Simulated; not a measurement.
# F6FeNb, PBE +U: a self-consistent calculation at fixed positions

Program: an electronic-structure code (development build), plane waves with its own PAW datasets. The cell matches entry 1000243 of the Crystallography Open Database, at 1.025 times its volume per atom.

## Input

Lengths are in Å, energies in eV and positions fractional. Keys for the starting density, mixing and convergence are left out.

```yaml
crystal:
  lattice:
    - [2.73257107, 1.57765256, 4.72965042]
    - [-2.73257107, 1.57765256, 4.72965042]
    - [0.0, -3.15530512, 4.72965042]
  atoms:
    - { symbol: F, position: [0.3454, 0.1687, 0.7457] }
    - { symbol: F, position: [0.7457, 0.3454, 0.1687] }
    - { symbol: F, position: [0.1687, 0.7457, 0.3454] }
    - { symbol: F, position: [0.6546, 0.8313, 0.2543] }
    - { symbol: F, position: [0.2543, 0.6546, 0.8313] }
    - { symbol: F, position: [0.8313, 0.2543, 0.6546] }
    - { symbol: Fe, position: [0.0, 0.0, 0.0] }
    - { symbol: Nb, position: [0.5, 0.5, 0.5] }
kpoints:
  mp_grid: { grid: [4, 4, 4], shift: [0.0, 0.0, 0.0] }
magnetization:
  spin_polarized: true
scf:
  occupations: { method: fermi_dirac }
hamiltonian:
  pseudopotentials: { kind: paw }
  xc: pbe
  hubbard:
    projectors: all-electron-ortho-atomic
    sites:
      - { species: Fe, l: d, u: 3.16, j: 0.56 }
      - { species: Nb, l: d, u: 2.12, j: 0.94 }
basis:
  ecutwfc: 420
```

## Result

- Free energy: -13885.6205 eV per cell, -1735.7026 eV per atom (its zero depends on the PAW datasets)
- Energy extrapolated to zero smearing: -13885.6101 eV per cell
- Valence electrons: 71
- k-points at the start of the run: 36 (the crystal's symmetry wasn't imposed)
- Spin: collinear
- Total spin moment of the cell: about 3.0 μB

Electrons near each atom are the smooth valence density's integral over a sphere (radii in Å: F 0.96, Fe 1.40, Nb 1.40). The spheres may overlap, only waves up to 11 Å⁻¹ are summed, and the values aren't ionic charges. The spin moments are the program's own, from other spheres that don't overlap.

| Atom | Electrons | Spin moment, μB |
|---|---|---|
| F 1 | 6.75 | 0.01 |
| F 2 | 6.75 | 0.01 |
| F 3 | 6.75 | 0.01 |
| F 4 | 6.75 | 0.01 |
| F 5 | 6.75 | 0.01 |
| F 6 | 6.75 | 0.01 |
| Fe 7 | 15.22 | 3.43 |
| Nb 8 | 11.84 | -0.45 |

Long-wave Fourier components of the smooth valence density, as its integral over the cell times exp(-iG·r), in electrons:

| h k l | d, Å | Re | Im |
|---|---|---|---|
| 1 1 1 | 4.730 | 1.73 | 0.00 |
| 0 0 1 | 4.490 | 2.85 | 0.00 |
| 0 1 0 | 4.490 | 2.91 | 0.00 |
| 1 0 0 | 4.490 | 2.89 | 0.00 |
| 1 1 0 | 3.937 | 29.5 | 0.00 |
| 0 1 1 | 3.937 | 29.5 | 0.00 |
| 1 0 1 | 3.937 | 29.6 | 0.00 |
| 1 1 2 | 2.838 | 9.95 | 0.00 |
| 1 2 1 | 2.838 | 9.88 | 0.00 |
| 2 1 1 | 2.838 | 9.87 | 0.00 |
| 0 1 -1 | 2.733 | 3.71 | 0.00 |
| 1 0 -1 | 2.733 | 3.67 | 0.00 |
| 1 -1 0 | 2.733 | 3.60 | 0.00 |
| 2 2 1 | 2.434 | 5.11 | 0.00 |

This state isn't known to be the ground state.
